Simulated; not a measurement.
# H8F2N2, PBE: a self-consistent calculation at fixed positions

Program: an electronic-structure code (development build), plane waves with its own PAW datasets. The cell is strained, with displaced atoms. It was generated, and needn't be a real material.

## Input

Lengths are in Å, energies in eV and positions fractional. Keys for the starting density, mixing and convergence are left out.

```yaml
crystal:
  lattice:
    - [2.290176, 3.952401, -0.021277]
    - [-2.285423, 3.949657, -0.032289]
    - [0.01777, -0.049909, 7.316727]
  atoms:
    - { symbol: H, position: [0.458807, 0.095045, 0.428099] }
    - { symbol: H, position: [0.901307, 0.558937, 0.933455] }
    - { symbol: H, position: [0.457958, 0.445753, 0.424541] }
    - { symbol: H, position: [0.53362, 0.923031, 0.934636] }
    - { symbol: H, position: [0.108654, 0.446642, 0.43468] }
    - { symbol: H, position: [0.548163, 0.546197, 0.927959] }
    - { symbol: H, position: [0.33742, 0.333676, 0.209161] }
    - { symbol: H, position: [0.65669, 0.688707, 0.725625] }
    - { symbol: F, position: [0.346486, 0.335343, 0.004688] }
    - { symbol: F, position: [0.679197, 0.648856, 0.493894] }
    - { symbol: "N", position: [0.341353, 0.316718, 0.386836] }
    - { symbol: "N", position: [0.669452, 0.684515, 0.880762] }
kpoints:
  mp_grid: { grid: [5, 5, 3], shift: [0.0, 0.0, 0.0] }
magnetization:
  spin_polarized: false
scf:
  occupations: { method: fermi_dirac }
  lower_state_search: "off"
hamiltonian:
  pseudopotentials: { kind: paw }
  xc: pbe
basis:
  ecutwfc: 420
```

## Result

- Free energy: -2516.0712 eV per cell, -209.6726 eV per atom (its zero depends on the PAW datasets)
- Energy extrapolated to zero smearing: -2516.0712 eV per cell
- Valence electrons: 32
- k-points at the start of the run: 38
- Spin: not polarised

Electrons near each atom are the smooth valence density's integral over a sphere (radii in Å: H 0.66, F 0.96, N 1.02). The spheres may overlap, only waves up to 11 Å⁻¹ are summed, and the values aren't ionic charges.

| Atom | Electrons |
|---|---|
| H 1 | 1.13 |
| H 2 | 0.99 |
| H 3 | 0.98 |
| H 4 | 0.94 |
| H 5 | 1.01 |
| H 6 | 0.83 |
| H 7 | 0.60 |
| H 8 | 0.75 |
| F 9 | 6.68 |
| F 10 | 6.68 |
| N 11 | 5.66 |
| N 12 | 5.58 |

Long-wave Fourier components of the smooth valence density, as its integral over the cell times exp(-iG·r), in electrons:

| h k l | d, Å | Re | Im |
|---|---|---|---|
| 0 0 1 | 7.316 | -0.12 | -0.39 |
| 1 0 0 | 3.962 | -12.6 | 0.62 |
| 0 1 0 | 3.957 | -12.1 | -0.36 |
| 1 1 0 | 3.951 | -12.3 | 0.48 |
| 0 0 2 | 3.658 | 14.3 | 10.4 |
| 0 1 -1 | 3.497 | 6.92 | -3.81 |
| 1 1 -1 | 3.496 | -5.56 | 4.98 |
| 1 0 -1 | 3.488 | 5.30 | -4.62 |
| 1 0 1 | 3.480 | -6.50 | -3.96 |
| 0 1 1 | 3.465 | -5.72 | -3.27 |
| 1 1 1 | 3.457 | 5.90 | 4.80 |
| 1 1 -2 | 2.703 | -5.78 | 4.76 |
| 0 1 -2 | 2.701 | -5.64 | 2.73 |
| 1 0 -2 | 2.691 | -4.96 | 4.19 |

This state isn't known to be the ground state.
